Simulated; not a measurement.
# Ge2BaAl2, a composed functional: a self-consistent calculation at fixed positions

Program: an electronic-structure code (development build), plane waves with its own PAW datasets. The cell is a known structure type with other elements put in, at an estimated volume, with no exact symmetry. It was generated, and needn't be a real material.

## Input

Lengths are in Å, energies in eV and positions fractional. Keys for the starting density, mixing and convergence are left out.

```yaml
crystal:
  lattice:
    - [-0.0514298, 4.05288335, -0.02938324]
    - [4.16149449, -0.0514298, -0.00603714]
    - [2.06473633, 2.04795509, -6.52529688]
  atoms:
    - { symbol: Ge, position: [0.317286, 0.3408, 0.239358] }
    - { symbol: Ge, position: [0.598541, 0.619763, 0.761216] }
    - { symbol: Ba, position: [0.993567, 0.991566, 0.999894] }
    - { symbol: Al, position: [0.801324, 0.283474, 0.473203] }
    - { symbol: Al, position: [0.243011, 0.769526, 0.471925] }
kpoints:
  mp_grid: { grid: [5, 5, 3], shift: [0.0, 0.0, 0.5] }
magnetization:
  spin_polarized: false
scf:
  occupations: { method: fermi_dirac, width: 0.0214 }
  lower_state_search: "off"
hamiltonian:
  pseudopotentials: { kind: paw }
  xc:
    exchange: { pbe: { weight: 1.0, kappa: 1.068, mu: 0.2383 } }
    correlation: pbe
basis:
  ecutwfc: 420
```

## Result

- Free energy: -15671.8450 eV per cell, -3134.3690 eV per atom (its zero depends on the PAW datasets)
- Energy extrapolated to zero smearing: -15671.8439 eV per cell
- Valence electrons: 44
- k-points at the start of the run: 38
- Spin: not polarised

Electrons near each atom are the smooth valence density's integral over a sphere (radii in Å: Ge 1.40, Ba 1.40, Al 1.40). The spheres may overlap, only waves up to 11 Å⁻¹ are summed, and the values aren't ionic charges.

| Atom | Electrons |
|---|---|
| Ge 1 | 13.25 |
| Ge 2 | 12.91 |
| Ba 3 | 7.46 |
| Al 4 | 2.20 |
| Al 5 | 2.12 |

Long-wave Fourier components of the smooth valence density, as its integral over the cell times exp(-iG·r), in electrons:

| h k l | d, Å | Re | Im |
|---|---|---|---|
| 0 0 1 | 6.507 | 5.20 | -0.72 |
| 0 1 1 | 3.967 | -12.7 | -1.91 |
| 0 1 0 | 3.959 | -9.11 | -1.50 |
| 1 0 1 | 3.885 | -12.8 | -4.50 |
| 1 0 0 | 3.853 | -8.08 | -3.54 |
| 0 0 2 | 3.253 | -15.0 | 0.53 |
| 0 1 2 | 3.008 | 13.6 | 1.47 |
| 0 1 -1 | 2.998 | 17.4 | 1.91 |
| 1 0 2 | 2.983 | 13.4 | 2.84 |
| 1 -1 0 | 2.940 | 21.4 | 2.64 |
| 1 0 -1 | 2.940 | 16.6 | 3.89 |
| 1 1 1 | 2.867 | 19.2 | 7.33 |
| 1 -1 1 | 2.687 | 4.59 | 0.22 |
| 1 -1 -1 | 2.671 | 4.21 | 0.07 |

This state isn't known to be the ground state.
